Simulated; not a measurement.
# EuCr6S8, r2SCAN: a self-consistent calculation at fixed positions

Program: an electronic-structure code (development build), plane waves with its own PAW datasets. The cell is a known structure type with other elements put in, then strained and with its atoms displaced. It was generated, and needn't be a real material.

## Input

Lengths are in Å, energies in eV and positions fractional. Keys for the starting density, mixing and convergence are left out.

```yaml
crystal:
  lattice:
    - [6.225351, -0.015565, 0.000595]
    - [0.203706, 6.388661, -0.015392]
    - [0.090815, 0.073222, 6.365477]
  atoms:
    - { symbol: Eu, position: [0.995481, 0.99081, 0.998251] }
    - { symbol: Cr, position: [0.227138, 0.563544, 0.422597] }
    - { symbol: Cr, position: [0.769705, 0.449345, 0.583072] }
    - { symbol: Cr, position: [0.428228, 0.227386, 0.558668] }
    - { symbol: Cr, position: [0.580768, 0.767904, 0.439124] }
    - { symbol: Cr, position: [0.579557, 0.414557, 0.214736] }
    - { symbol: Cr, position: [0.43249, 0.589301, 0.769906] }
    - { symbol: S, position: [0.111951, 0.380614, 0.751931] }
    - { symbol: S, position: [0.875655, 0.628013, 0.254403] }
    - { symbol: S, position: [0.237996, 0.227779, 0.259577] }
    - { symbol: S, position: [0.747561, 0.763181, 0.746605] }
    - { symbol: S, position: [0.379673, 0.743481, 0.122614] }
    - { symbol: S, position: [0.615339, 0.251203, 0.878021] }
    - { symbol: S, position: [0.741749, 0.125385, 0.381638] }
    - { symbol: S, position: [0.26421, 0.884384, 0.617683] }
kpoints:
  mp_grid: { grid: [3, 3, 3], shift: [0.5, 0.0, 0.5] }
magnetization:
  spin_polarized: false
scf:
  occupations: { method: fermi_dirac }
  lower_state_search: standard
hamiltonian:
  pseudopotentials: { kind: paw }
  xc: r2scan
basis:
  ecutwfc: 500
```

## Result

- Free energy: -36327.8880 eV per cell, -2421.8592 eV per atom (its zero depends on the PAW datasets)
- Energy extrapolated to zero smearing: -36327.7437 eV per cell
- Valence electrons: 149
- k-points at the start of the run: 14
- Spin: not polarised

Electrons near each atom are the smooth valence density's integral over a sphere (radii in Å: Eu 1.40, Cr 1.40, S 1.32). The spheres may overlap, only waves up to 11 Å⁻¹ are summed, and the values aren't ionic charges.

| Atom | Electrons |
|---|---|
| Eu 1 | 14.65 |
| Cr 2 | 13.59 |
| Cr 3 | 13.74 |
| Cr 4 | 13.77 |
| Cr 5 | 13.87 |
| Cr 6 | 13.62 |
| Cr 7 | 13.73 |
| S 8 | 5.42 |
| S 9 | 5.51 |
| S 10 | 5.47 |
| S 11 | 5.63 |
| S 12 | 5.45 |
| S 13 | 5.46 |
| S 14 | 5.49 |
| S 15 | 5.50 |

Long-wave Fourier components of the smooth valence density, as its integral over the cell times exp(-iG·r), in electrons:

| h k l | d, Å | Re | Im |
|---|---|---|---|
| 0 1 0 | 6.389 | -26.5 | 2.09 |
| 0 0 1 | 6.366 | -27.5 | 0.57 |
| 1 0 0 | 6.222 | -27.5 | 2.10 |
| 0 1 1 | 4.530 | 20.6 | -0.94 |
| 1 1 0 | 4.524 | 22.0 | -0.86 |
| 0 1 -1 | 4.489 | 20.9 | 0.01 |
| 1 0 1 | 4.481 | 23.2 | -0.16 |
| 1 0 -1 | 4.419 | 19.4 | 1.36 |
| 1 -1 0 | 4.394 | 18.1 | -1.49 |
| 1 1 1 | 3.717 | 27.0 | 0.74 |
| 1 1 -1 | 3.659 | 17.2 | 1.20 |
| 1 -1 1 | 3.622 | 12.8 | -0.21 |
| 1 -1 -1 | 3.610 | 16.8 | -0.62 |
| 0 2 0 | 3.195 | 3.66 | -1.36 |

This state isn't known to be the ground state.
